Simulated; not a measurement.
# Pu2O2Cl2, PBE: a self-consistent calculation at fixed positions

Program: an electronic-structure code (development build), plane waves with its own PAW datasets. The cell matches entry 9009179 of the Crystallography Open Database, at 1.028 times its volume per atom.

## Input

Lengths are in Å, energies in eV and positions fractional. Keys for the starting density, mixing and convergence are left out.

```yaml
crystal:
  lattice:
    - [4.048858, 0.0, 0.0]
    - [0.0, 4.048858, 0.0]
    - [0.0, 0.0, 6.854398]
  atoms:
    - { symbol: Pu, position: [0.0, 0.5, 0.18] }
    - { symbol: Pu, position: [0.5, 0.0, 0.82] }
    - { symbol: O, position: [0.0, 0.0, 0.0] }
    - { symbol: O, position: [0.5, 0.5, 0.0] }
    - { symbol: Cl, position: [0.0, 0.5, 0.64] }
    - { symbol: Cl, position: [0.5, 0.0, 0.36] }
kpoints:
  mp_grid: { grid: [5, 5, 3], shift: [0.0, 0.0, 0.0] }
magnetization:
  spin_polarized: true
  magnetic_field: 7.54
scf:
  occupations: { method: fermi_dirac }
hamiltonian:
  pseudopotentials: { kind: paw }
  xc: pbe
basis:
  ecutwfc: 420
```

## Result

- Free energy: -33448.4748 eV per cell, -5574.7458 eV per atom (its zero depends on the PAW datasets)
- Energy extrapolated to zero smearing: -33448.2680 eV per cell
- Valence electrons: 58
- k-points at the start of the run: 12
- Spin: collinear
- Total spin moment of the cell: about 10.0 μB

Electrons near each atom are the smooth valence density's integral over a sphere (radii in Å: Pu 1.40, O 0.95, Cl 1.28). The spheres may overlap, only waves up to 11 Å⁻¹ are summed, and the values aren't ionic charges. The spin moments are the program's own, from other spheres that don't overlap.

| Atom | Electrons | Spin moment, μB |
|---|---|---|
| Pu 1 | 13.23 | 4.42 |
| Pu 2 | 13.23 | 4.42 |
| O 3 | 5.70 | -0.09 |
| O 4 | 5.70 | -0.09 |
| Cl 5 | 6.24 | -0.01 |
| Cl 6 | 6.24 | -0.01 |

Long-wave Fourier components of the smooth valence density, as the integral over the cell of the density times exp(-iG·r), in electrons:

| h k l | d, Å | Re | Im |
|---|---|---|---|
| 0 0 1 | 6.854 | 15.1 | 0.00 |
| 0 1 1 | 3.486 | 0.00 | 9.52 |
| 0 1 -1 | 3.486 | 0.00 | -9.52 |
| 1 0 1 | 3.486 | 0.00 | -9.52 |
| 1 0 -1 | 3.486 | 0.00 | 9.52 |
| 0 0 2 | 3.427 | -2.88 | 0.00 |
| 1 1 0 | 2.863 | -11.9 | 0.00 |
| 1 -1 0 | 2.863 | -11.9 | 0.00 |
| 1 1 1 | 2.642 | 6.61 | 0.00 |
| 1 1 -1 | 2.642 | 6.61 | 0.00 |
| 1 -1 1 | 2.642 | 6.61 | 0.00 |
| 1 -1 -1 | 2.642 | 6.61 | 0.00 |
| 0 1 2 | 2.616 | 0.00 | 15.1 |
| 0 1 -2 | 2.616 | 0.00 | -15.1 |

This state isn't known to be the ground state. An open f shell has many self-consistent states, and a run often ends in a higher one.
